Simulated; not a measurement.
# Sn, PBE: a self-consistent calculation at fixed positions

Program: an electronic-structure code (development build), plane waves with its own PAW datasets. The system is an isolated atom, molecule or cluster in a periodic box.

## Input

Lengths are in Å, energies in eV and positions fractional. Keys for the starting density, mixing and convergence are left out.

```yaml
crystal:
  lattice:
    - [8.221102, 0.0, 0.0]
    - [0.0, 7.249443, 0.0]
    - [0.0, 0.0, 7.712672]
  atoms:
    - { symbol: Sn, position: [0.722734, 0.785192, 0.561275] }
kpoints:
  mp_grid: { grid: [1, 1, 1], shift: [0.0, 0.0, 0.0] }
magnetization:
  spin_polarized: false
scf:
  occupations: { method: fermi_dirac }
  lower_state_search: "off"
hamiltonian:
  pseudopotentials: { kind: paw }
  xc: pbe
basis:
  ecutwfc: 420
```

## Result

- Free energy: -6020.6910 eV per cell, -6020.6910 eV per atom (its zero depends on the PAW datasets)
- Energy extrapolated to zero smearing: -6020.5005 eV per cell
- Valence electrons: 14
- k-points at the start of the run: 1
- Spin: not polarised

Electrons near each atom are the smooth valence density's integral over a sphere (radii in Å: Sn 1.40). The spheres may overlap, only waves up to 11 Å⁻¹ are summed, and the values aren't ionic charges.

| Atom | Electrons |
|---|---|
| Sn 1 | 11.97 |

Long-wave Fourier components of the smooth valence density, as its integral over the cell times exp(-iG·r), in electrons:

| h k l | d, Å | Re | Im |
|---|---|---|---|
| 1 0 0 | 8.221 | -2.17 | 12.5 |
| 0 0 1 | 7.713 | -11.7 | 4.73 |
| 0 1 0 | 7.249 | 2.73 | 12.1 |
| 1 0 1 | 5.625 | -2.45 | -11.3 |
| 1 0 -1 | 5.625 | 6.10 | -9.81 |
| 1 1 0 | 5.437 | -11.4 | 0.57 |
| 1 -1 0 | 5.437 | 10.6 | 4.38 |
| 0 1 1 | 5.282 | -6.46 | -9.31 |
| 0 1 -1 | 5.282 | 1.85 | -11.2 |
| 1 1 1 | 4.444 | 9.53 | -4.42 |
| 1 1 -1 | 4.444 | 9.92 | 3.46 |
| 1 -1 1 | 4.444 | -10.5 | -0.08 |
| 1 -1 -1 | 4.444 | -7.49 | -7.37 |
| 2 0 0 | 4.111 | -9.44 | -3.37 |

This state isn't known to be the ground state.
